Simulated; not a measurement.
# PrPd, RPBE: a self-consistent calculation at fixed positions

Program: an electronic-structure code (development build), plane waves with its own PAW datasets. The cell is a known structure type with other elements put in, then strained and with its atoms displaced. It was generated, and needn't be a real material.

## Input

Lengths are in Å, energies in eV and positions fractional. Keys for the starting density, mixing and convergence are left out.

```yaml
crystal:
  lattice:
    - [-0.010366, 2.818309, 2.747052]
    - [2.840449, -0.04073, 2.777416]
    - [2.799583, 2.807807, 0.000136]
  atoms:
    - { symbol: Pr, position: [0.043712, 0.98375, 0.986106], spin: 2, spin_axis: [0.70607, 0.70814, 3.0e-05] }
    - { symbol: Pd, position: [0.525708, 0.456852, 0.557703], spin: -1, spin_axis: [0.70607, 0.70814, 3.0e-05] }
kpoints:
  mp_grid: { grid: [6, 6, 6], shift: [0.0, 0.5, 0.5] }
magnetization:
  noncollinear: true
  spin_orbit: false
scf:
  occupations: { method: fermi_dirac }
hamiltonian:
  pseudopotentials: { kind: paw }
  xc: rpbe
basis:
  ecutwfc: 420
```

## Result

- Free energy: -13925.8652 eV per cell, -6962.9326 eV per atom (its zero depends on the PAW datasets)
- Energy extrapolated to zero smearing: -13925.7742 eV per cell
- Valence electrons: 31
- k-points at the start of the run: 108
- Spin: spinor wavefunctions
- Total spin moment of the cell: about (1.5, 1.5, 0.0) μB

Electrons near each atom are the smooth valence density's integral over a sphere (radii in Å: Pr 1.40, Pd 1.40). The spheres may overlap, only waves up to 11 Å⁻¹ are summed, and the values aren't ionic charges. The spin moments are the program's own, under a smooth weight round each atom that overlaps its neighbours', so an atom can show some of a neighbour's spin and they needn't add up to the total.

| Atom | Electrons | Spin moment (x, y, z), μB |
|---|---|---|
| Pr 1 | 10.68 | 1.33, 1.33, 0.00 |
| Pd 2 | 17.57 | -0.01, -0.01, 0.00 |

Long-wave Fourier components of the smooth valence density, as its integral over the cell times exp(-iG·r), in electrons:

| h k l | d, Å | Re | Im |
|---|---|---|---|
| 0 1 0 | 3.283 | -5.70 | -2.70 |
| 1 0 0 | 3.236 | -6.18 | 0.29 |
| 1 1 1 | 3.221 | -5.73 | 2.55 |
| 0 0 1 | 3.221 | -5.31 | 4.92 |
| 1 0 1 | 2.833 | 14.7 | -6.53 |
| 0 1 1 | 2.825 | 16.1 | -0.04 |
| 1 1 0 | 2.762 | 15.7 | 0.34 |
| 1 -1 0 | 2.019 | 9.12 | -4.06 |
| 0 1 -1 | 1.988 | 8.28 | 4.37 |
| 1 2 1 | 1.986 | 9.68 | 0.17 |
| 1 1 2 | 1.982 | 8.30 | -4.20 |
| 2 1 1 | 1.967 | 8.75 | -3.71 |
| 1 0 -1 | 1.964 | 9.18 | 0.63 |
| 1 -1 1 | 1.719 | -2.64 | 3.65 |

This state isn't known to be the ground state. An open f shell has many self-consistent states, and a run often ends in a higher one.
